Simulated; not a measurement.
# Te4Ho4, PBE: a self-consistent calculation at fixed positions

Program: an electronic-structure code (development build), plane waves with its own PAW datasets. The cell is strained, with displaced atoms. It was generated, and needn't be a real material.

## Input

Lengths are in Å, energies in eV and positions fractional. Keys for the starting density, mixing and convergence are left out.

```yaml
crystal:
  lattice:
    - [-2.99846, 3.026077, 6.151274]
    - [3.105081, -3.09126, 6.237176]
    - [3.060879, 3.067777, 0.010359]
  atoms:
    - { symbol: Te, position: [0.23536, 0.248775, 0.987575] }
    - { symbol: Te, position: [0.277254, 0.744004, 0.531548] }
    - { symbol: Te, position: [0.749686, 0.245121, 0.482606] }
    - { symbol: Te, position: [0.732201, 0.745985, 0.002943] }
    - { symbol: Ho, position: [0.003168, 0.999438, 0.017118] }
    - { symbol: Ho, position: [0.995369, 0.508607, 0.505755] }
    - { symbol: Ho, position: [0.514766, 0.005382, 0.515326] }
    - { symbol: Ho, position: [0.487579, 0.515719, 0.953526] }
kpoints:
  mp_grid: { grid: [3, 3, 4], shift: [0.5, 0.0, 0.0] }
magnetization:
  spin_polarized: false
scf:
  occupations: { method: fermi_dirac }
  lower_state_search: "off"
hamiltonian:
  pseudopotentials: { kind: paw }
  xc: pbe
basis:
  ecutwfc: 420
```

## Result

- Free energy: -73199.7610 eV per cell, -9149.9701 eV per atom (its zero depends on the PAW datasets)
- Energy extrapolated to zero smearing: -73198.3862 eV per cell
- Valence electrons: 148
- k-points at the start of the run: 19
- Spin: not polarised

Electrons near each atom are the smooth valence density's integral over a sphere (radii in Å: Te 1.40, Ho 1.40). The spheres may overlap, only waves up to 11 Å⁻¹ are summed, and the values aren't ionic charges.

| Atom | Electrons |
|---|---|
| Te 1 | 14.30 |
| Te 2 | 14.37 |
| Te 3 | 14.31 |
| Te 4 | 14.33 |
| Ho 5 | 18.97 |
| Ho 6 | 18.97 |
| Ho 7 | 19.01 |
| Ho 8 | 19.09 |

Long-wave Fourier components of the smooth valence density, as its integral over the cell times exp(-iG·r), in electrons:

| h k l | d, Å | Re | Im |
|---|---|---|---|
| 0 1 0 | 7.153 | -0.25 | 2.31 |
| 1 0 0 | 7.022 | -2.65 | 0.63 |
| 1 1 0 | 6.193 | 0.22 | -2.58 |
| 0 0 1 | 4.334 | -0.43 | 7.02 |
| 1 -1 0 | 4.320 | 0.01 | 7.11 |
| 1 2 0 | 3.754 | 2.64 | 2.98 |
| 0 1 1 | 3.708 | -2.23 | -3.90 |
| 0 1 -1 | 3.705 | 3.30 | 6.67 |
| 2 1 0 | 3.697 | -3.48 | -4.24 |
| 1 0 1 | 3.695 | 6.76 | -10.9 |
| 1 0 -1 | 3.680 | -2.46 | 3.64 |
| 0 2 0 | 3.576 | 16.7 | -7.76 |
| 1 1 1 | 3.559 | 17.0 | -3.29 |
| 1 1 -1 | 3.543 | 16.5 | -5.35 |

This state isn't known to be the ground state.
